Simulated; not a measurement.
# I6Si2, a composed functional: a self-consistent calculation at fixed positions

Program: an electronic-structure code (development build), plane waves with its own PAW datasets. The cell is strained, with displaced atoms. It was generated, and needn't be a real material.

## Input

Lengths are in Å, energies in eV and positions fractional. Keys for the starting density, mixing and convergence are left out.

```yaml
crystal:
  lattice:
    - [6.785798, -0.147512, -0.178835]
    - [-3.520648, 6.181306, -0.086033]
    - [-3.620266, 1.900274, 7.312003]
  atoms:
    - { symbol: I, position: [0.772917, 0.929958, 0.213297] }
    - { symbol: I, position: [0.067962, 0.565665, 0.288319] }
    - { symbol: I, position: [0.429535, 0.265603, 0.231152] }
    - { symbol: I, position: [0.261567, 0.09975, 0.753969] }
    - { symbol: I, position: [0.936537, 0.469802, 0.70279] }
    - { symbol: I, position: [0.555467, 0.741669, 0.734854] }
    - { symbol: Si, position: [0.008599, 0.915861, 0.161712] }
    - { symbol: Si, position: [0.976549, 0.051301, 0.867861] }
kpoints:
  mp_grid: { grid: [2, 2, 2], shift: [0, 0, 0] }
magnetization:
  spin_polarized: false
scf:
  occupations: { method: fermi_dirac }
hamiltonian:
  pseudopotentials: { kind: paw }
  xc: { exchange: pbesol, correlation: pbesol, exx: { coeff: 0.424 } }
basis:
  ecutwfc: 420
```

## Result

The hybrid ran on the mesh above. Its free energy and density were then corrected to a 3×3×3 mesh, by adding the change that a PBEsol run showed between the two meshes.

- Free energy: -46120.6854 eV per cell, -5765.0857 eV per atom (its zero depends on the PAW datasets)
- Valence electrons: 110
- k-points at the start of the run: 8
- Spin: not polarised

Electrons near each atom are the smooth valence density's integral over a sphere (radii in Å: I 1.40, Si 1.40). The spheres may overlap, only waves up to 11 Å⁻¹ are summed, and the values aren't ionic charges.

| Atom | Electrons |
|---|---|
| I 1 | 15.56 |
| I 2 | 15.13 |
| I 3 | 15.10 |
| I 4 | 15.17 |
| I 5 | 15.04 |
| I 6 | 15.08 |
| Si 7 | 4.58 |
| Si 8 | 3.38 |

Long-wave Fourier components of the smooth valence density, as its integral over the cell times exp(-iG·r), in electrons:

| h k l | d, Å | Re | Im |
|---|---|---|---|
| 0 0 1 | 7.264 | -0.12 | -0.02 |
| 0 1 0 | 5.962 | -0.07 | 1.30 |
| 1 -1 -1 | 5.846 | 13.6 | 2.18 |
| 1 0 0 | 5.514 | 5.91 | -1.52 |
| 1 0 -1 | 5.293 | -8.95 | 5.41 |
| 1 -1 0 | 5.240 | 4.27 | -2.41 |
| 0 1 1 | 5.190 | 8.51 | -3.41 |
| 0 1 -1 | 4.187 | 15.3 | -0.92 |
| 1 -1 -2 | 4.082 | -5.04 | 6.79 |
| 1 0 1 | 3.835 | 1.11 | -2.00 |
| 0 0 2 | 3.632 | -65.5 | -10.6 |
| 1 0 -2 | 3.618 | -8.58 | 0.21 |
| 1 -2 -1 | 3.556 | -26.4 | -1.69 |
| 1 -1 1 | 3.503 | 9.46 | -0.88 |

This state isn't known to be the ground state.
